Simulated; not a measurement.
# PdMn3N, BLYP: a self-consistent calculation at fixed positions

Program: an electronic-structure code (development build), plane waves with its own PAW datasets. The cell is strained, with displaced atoms. It was generated, and needn't be a real material.

## Input

Lengths are in Å, energies in eV and positions fractional. Keys for the starting density, mixing and convergence are left out.

```yaml
crystal:
  lattice:
    - [3.972836, -0.000198, 0.00015]
    - [-0.000198, 3.973132, 4.4e-05]
    - [0.00015, 4.4e-05, 3.972621]
  atoms:
    - { symbol: Pd, position: [0.004481, 0.999408, 0.992801] }
    - { symbol: Mn, position: [0.984999, 0.483555, 0.482894] }
    - { symbol: Mn, position: [0.499675, 0.977908, 0.54186] }
    - { symbol: Mn, position: [0.499481, 0.470157, 0.007139] }
    - { symbol: "N", position: [0.526517, 0.52943, 0.51318] }
kpoints:
  mp_grid: { grid: [5, 5, 5], shift: [0.5, 0.5, 0.5] }
magnetization:
  spin_polarized: false
scf:
  occupations: { method: fermi_dirac }
  lower_state_search: "off"
hamiltonian:
  pseudopotentials: { kind: paw }
  xc: blyp
basis:
  ecutwfc: 420
```

## Result

- Free energy: -19090.9489 eV per cell, -3818.1898 eV per atom (its zero depends on the PAW datasets)
- Energy extrapolated to zero smearing: -19090.7978 eV per cell
- Valence electrons: 68
- k-points at the start of the run: 63
- Spin: not polarised

Electrons near each atom are the smooth valence density's integral over a sphere (radii in Å: Pd 1.40, Mn 1.40, N 1.02). The spheres may overlap, only waves up to 11 Å⁻¹ are summed, and the values aren't ionic charges.

| Atom | Electrons |
|---|---|
| Pd 1 | 17.32 |
| Mn 2 | 14.85 |
| Mn 3 | 14.94 |
| Mn 4 | 14.75 |
| N 5 | 5.16 |

Long-wave Fourier components of the smooth valence density, as its integral over the cell times exp(-iG·r), in electrons:

| h k l | d, Å | Re | Im |
|---|---|---|---|
| 0 1 0 | 3.973 | -1.77 | -1.04 |
| 1 0 0 | 3.973 | -2.00 | 1.34 |
| 0 0 1 | 3.973 | -1.52 | 2.26 |
| 1 -1 0 | 2.809 | 4.11 | -0.67 |
| 0 1 1 | 2.809 | 4.02 | 1.58 |
| 1 0 1 | 2.809 | 3.96 | -4.81 |
| 0 1 -1 | 2.809 | 5.23 | -7.09 |
| 1 1 0 | 2.809 | 4.12 | -2.90 |
| 1 0 -1 | 2.809 | 3.80 | 1.18 |
| 1 -1 1 | 2.294 | 30.9 | -4.13 |
| 1 -1 -1 | 2.294 | 31.6 | -2.06 |
| 1 1 1 | 2.294 | 31.5 | 4.08 |
| 1 1 -1 | 2.294 | 31.0 | 6.22 |
| 0 2 0 | 1.987 | 30.6 | 5.59 |

This state isn't known to be the ground state.
